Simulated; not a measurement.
# BiCrF3, a composed functional: a self-consistent calculation at fixed positions

Program: an electronic-structure code (development build), plane waves with its own PAW datasets. The cell is a known structure type with other elements put in, at an estimated volume. It was generated, and needn't be a real material.

## Input

Lengths are in Å, energies in eV and positions fractional. Keys for the starting density, mixing and convergence are left out.

```yaml
crystal:
  lattice:
    - [3.87834971, 0.0, 0.0]
    - [0.0, 3.87834971, 0.0]
    - [0.0, 0.0, 3.87834971]
  atoms:
    - { symbol: Bi, position: [0.5, 0.5, 0.5] }
    - { symbol: Cr, position: [0.0, 0.0, 0.0], spin: 3.0 }
    - { symbol: F, position: [0.5, 0.0, 0.0] }
    - { symbol: F, position: [0.0, 0.5, 0.0] }
    - { symbol: F, position: [0.0, 0.0, 0.5] }
kpoints:
  mp_grid: { grid: [5, 5, 5], shift: [0, 0, 0] }
magnetization:
  spin_polarized: true
scf:
  occupations: { method: fermi_dirac }
hamiltonian:
  pseudopotentials: { kind: paw }
  xc: { preset: r2scan0, exx: 0.377 }
basis:
  ecutwfc: 500
```

## Result

- Free energy: -18213.5167 eV per cell, -3642.7033 eV per atom (its zero depends on the PAW datasets)
- Energy extrapolated to zero smearing: -18213.5127 eV per cell
- Valence electrons: 50
- k-points at the start of the run: 10
- Spin: collinear
- Total spin moment of the cell: about 5.9 μB

Electrons near each atom are the smooth valence density's integral over a sphere (radii in Å: Bi 1.40, Cr 1.40, F 0.96). The spheres may overlap, only waves up to 11 Å⁻¹ are summed, and the values aren't ionic charges. The spin moments are the program's own, from other spheres that don't overlap.

| Atom | Electrons | Spin moment, μB |
|---|---|---|
| Bi 1 | 12.74 | 0.69 |
| Cr 2 | 14.24 | 3.09 |
| F 3 | 6.89 | 0.19 |
| F 4 | 6.87 | 0.12 |
| F 5 | 6.89 | 0.19 |

Long-wave Fourier components of the smooth valence density, as its integral over the cell times exp(-iG·r), in electrons:

| h k l | d, Å | Re | Im |
|---|---|---|---|
| 0 0 1 | 3.878 | 6.85 | 0.00 |
| 0 1 0 | 3.878 | 7.01 | 0.00 |
| 1 0 0 | 3.878 | 6.85 | 0.00 |
| 0 1 1 | 2.742 | 10.8 | 0.00 |
| 0 1 -1 | 2.742 | 10.8 | 0.00 |
| 1 0 1 | 2.742 | 10.7 | 0.00 |
| 1 0 -1 | 2.742 | 10.7 | 0.00 |
| 1 1 0 | 2.742 | 10.8 | 0.00 |
| 1 -1 0 | 2.742 | 10.8 | 0.00 |
| 1 1 1 | 2.239 | -11.3 | 0.00 |
| 1 1 -1 | 2.239 | -11.3 | 0.00 |
| 1 -1 1 | 2.239 | -11.3 | 0.00 |
| 1 -1 -1 | 2.239 | -11.3 | 0.00 |
| 0 0 2 | 1.939 | 22.4 | 0.00 |

This state isn't known to be the ground state. A hybrid can settle in a wrong state on a partly filled d or f shell, so these values are doubtful.
